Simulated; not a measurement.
# Os, PBE: a self-consistent calculation at fixed positions

Program: an electronic-structure code (development build), plane waves with its own PAW datasets. The system is an isolated atom, molecule or cluster in a periodic box.

## Input

Lengths are in Å, energies in eV and positions fractional. Keys for the starting density, mixing and convergence are left out.

```yaml
crystal:
  lattice:
    - [10.273929, 0.0, 0.0]
    - [0.0, 10.220513, 0.0]
    - [0.0, 0.0, 9.989589]
  atoms:
    - { symbol: Os, position: [0.5, 0.5, 0.5], spin: 4.0 }
kpoints:
  mp_grid: { grid: [1, 1, 1], shift: [0.0, 0.0, 0.0] }
magnetization:
  spin_polarized: true
scf:
  occupations: { method: gaussian, width: 0.0127 }
hamiltonian:
  pseudopotentials: { kind: paw }
  xc: pbe
basis:
  ecutwfc: 420
```

## Result

- Free energy: -11376.1402 eV per cell, -11376.1402 eV per atom (its zero depends on the PAW datasets)
- Energy extrapolated to zero smearing: -11376.1402 eV per cell
- Valence electrons: 16
- k-points at the start of the run: 1
- Spin: collinear
- Total spin moment of the cell: about 4.0 μB

Electrons near each atom are the smooth valence density's integral over a sphere (radii in Å: Os 1.40). The spheres may overlap, only waves up to 11 Å⁻¹ are summed, and the values aren't ionic charges. The spin moments are the program's own, from other spheres that don't overlap.

| Atom | Electrons | Spin moment, μB |
|---|---|---|
| Os 1 | 14.02 | 4.00 |

Long-wave Fourier components of the smooth valence density, as its integral over the cell times exp(-iG·r), in electrons:

| h k l | d, Å | Re | Im |
|---|---|---|---|
| 1 0 0 | 10.274 | -15.1 | 0.00 |
| 0 1 0 | 10.220 | -15.1 | 0.00 |
| 0 0 1 | 9.990 | -15.0 | 0.00 |
| 1 1 0 | 7.246 | 14.2 | 0.00 |
| 1 -1 0 | 7.246 | 14.2 | 0.00 |
| 1 0 1 | 7.162 | 14.2 | 0.00 |
| 1 0 -1 | 7.162 | 14.2 | 0.00 |
| 0 1 1 | 7.144 | 14.2 | 0.00 |
| 0 1 -1 | 7.144 | 14.2 | 0.00 |
| 1 1 1 | 5.865 | -13.4 | 0.00 |
| 1 1 -1 | 5.865 | -13.4 | 0.00 |
| 1 -1 1 | 5.865 | -13.4 | 0.00 |
| 1 -1 -1 | 5.865 | -13.4 | 0.00 |
| 2 0 0 | 5.137 | 12.8 | 0.00 |

This state isn't known to be the ground state.
